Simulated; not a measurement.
# Au2Sr2Sb2, PBE: a self-consistent calculation at fixed positions

Program: an electronic-structure code (development build), plane waves with its own PAW datasets. The cell matches entry 1510286 of the Crystallography Open Database, at 1.036 times its volume per atom.

## Input

Lengths are in Å, energies in eV and positions fractional. Keys for the starting density, mixing and convergence are left out.

```yaml
crystal:
  lattice:
    - [2.363991, 4.094551, 0.0]
    - [-2.363991, 4.094551, 0.0]
    - [0.0, 0.0, 8.800199]
  atoms:
    - { symbol: Au, position: [0.0, 0.0, 0.0] }
    - { symbol: Au, position: [0.0, 0.0, 0.5] }
    - { symbol: Sr, position: [0.3333, 0.3334, 0.25] }
    - { symbol: Sr, position: [0.6666, 0.6667, 0.75] }
    - { symbol: Sb, position: [0.3333, 0.3334, 0.75] }
    - { symbol: Sb, position: [0.6666, 0.6667, 0.25] }
kpoints:
  mp_grid: { grid: [5, 5, 2], shift: [0.0, 0.0, 0.0] }
magnetization:
  spin_polarized: false
scf:
  occupations: { method: fermi_dirac }
  lower_state_search: "off"
hamiltonian:
  pseudopotentials: { kind: paw }
  xc: pbe
basis:
  ecutwfc: 420
```

## Result

- Free energy: -46354.3108 eV per cell, -7725.7185 eV per atom (its zero depends on the PAW datasets)
- Energy extrapolated to zero smearing: -46354.2500 eV per cell
- Valence electrons: 88
- k-points at the start of the run: 18
- Spin: not polarised

Electrons near each atom are the smooth valence density's integral over a sphere (radii in Å: Au 1.40, Sr 1.40, Sb 1.40). The spheres may overlap, only waves up to 11 Å⁻¹ are summed, and the values aren't ionic charges.

| Atom | Electrons |
|---|---|
| Au 1 | 17.65 |
| Au 2 | 17.65 |
| Sr 3 | 8.31 |
| Sr 4 | 8.31 |
| Sb 5 | 13.25 |
| Sb 6 | 13.25 |

Long-wave Fourier components of the smooth valence density, as its integral over the cell times exp(-iG·r), in electrons:

| h k l | d, Å | Re | Im |
|---|---|---|---|
| 0 0 2 | 4.400 | -6.21 | 0.00 |
| 0 1 0 | 4.095 | 11.9 | 0.01 |
| 1 0 0 | 4.095 | 11.9 | -0.01 |
| 1 1 0 | 4.095 | 11.9 | 0.00 |
| 0 1 1 | 3.712 | 8.07 | 0.00 |
| 0 1 -1 | 3.712 | -8.07 | 0.00 |
| 1 0 1 | 3.712 | 8.07 | 0.00 |
| 1 0 -1 | 3.712 | -8.07 | 0.00 |
| 1 1 1 | 3.712 | -8.07 | 0.00 |
| 1 1 -1 | 3.712 | 8.07 | 0.00 |
| 0 1 2 | 2.998 | 36.9 | 0.00 |
| 0 1 -2 | 2.998 | 36.9 | 0.00 |
| 1 0 2 | 2.998 | 36.9 | 0.00 |
| 1 0 -2 | 2.998 | 36.9 | 0.00 |

This state isn't known to be the ground state.
